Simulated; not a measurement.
# Mg4Se4, a composed functional: a self-consistent calculation at fixed positions

Program: an electronic-structure code (development build), plane waves with its own PAW datasets. The cell is a known structure type with other elements put in, at an estimated volume, with no exact symmetry. It was generated, and needn't be a real material.

## Input

Lengths are in Å, energies in eV and positions fractional. Keys for the starting density, mixing and convergence are left out.

```yaml
crystal:
  lattice:
    - [-2.73883341, 5.43282046, 2.74947118]
    - [2.60924704, -2.69973329, 5.33600111]
    - [2.72845146, 2.73276314, -0.04308778]
  atoms:
    - { symbol: Mg, position: [0.974984, 0.992527, 0.020849] }
    - { symbol: Mg, position: [0.968491, 0.49442, 0.513175] }
    - { symbol: Mg, position: [0.507284, 0.757381, 0.739596] }
    - { symbol: Mg, position: [0.547242, 0.273104, 0.170366] }
    - { symbol: Se, position: [0.21114, 0.357897, 0.857333] }
    - { symbol: Se, position: [0.203391, 0.867998, 0.370028] }
    - { symbol: Se, position: [0.75183, 0.1504, 0.601179] }
    - { symbol: Se, position: [0.75118, 0.639411, 0.155676] }
kpoints:
  mp_grid: { grid: [3, 3, 5], shift: [0.0, 0.0, 0.0] }
magnetization:
  spin_polarized: false
scf:
  occupations: { method: tetrahedron }
  lower_state_search: "off"
hamiltonian:
  pseudopotentials: { kind: paw }
  xc:
    exchange: { pbe: { weight: 1.0, kappa: 0.999, mu: 0.2316 } }
    correlation: pbesol
basis:
  ecutwfc: 420
```

## Result

- Free energy: -29659.4276 eV per cell, -3707.4284 eV per atom (its zero depends on the PAW datasets)
- Valence electrons: 104
- k-points at the start of the run: 23
- Spin: not polarised

Electrons near each atom are the smooth valence density's integral over a sphere (radii in Å: Mg 1.40, Se 1.40). The spheres may overlap, only waves up to 11 Å⁻¹ are summed, and the values aren't ionic charges.

| Atom | Electrons |
|---|---|
| Mg 1 | 9.12 |
| Mg 2 | 9.13 |
| Mg 3 | 8.80 |
| Mg 4 | 8.97 |
| Se 5 | 15.16 |
| Se 6 | 15.18 |
| Se 7 | 15.34 |
| Se 8 | 15.33 |

Long-wave Fourier components of the smooth valence density, as its integral over the cell times exp(-iG·r), in electrons:

| h k l | d, Å | Re | Im |
|---|---|---|---|
| 0 1 0 | 6.434 | -1.00 | -1.06 |
| 1 0 0 | 6.319 | 8.22 | 6.99 |
| 1 -1 0 | 4.934 | -0.49 | -1.92 |
| 1 1 0 | 4.176 | 3.25 | -1.88 |
| 0 0 1 | 3.704 | -0.67 | -1.74 |
| 1 0 1 | 3.681 | 1.66 | -3.54 |
| 1 -1 1 | 3.293 | -3.40 | -2.82 |
| 0 1 1 | 3.250 | 7.26 | -3.76 |
| 0 2 0 | 3.217 | -8.79 | 4.38 |
| 0 1 -1 | 3.172 | -17.7 | -0.85 |
| 2 0 0 | 3.159 | -15.5 | -11.0 |
| 1 1 1 | 3.105 | -13.9 | -3.79 |
| 1 -2 0 | 3.080 | -15.2 | -6.34 |
| 2 -1 0 | 3.042 | 2.95 | -3.45 |

This state isn't known to be the ground state.
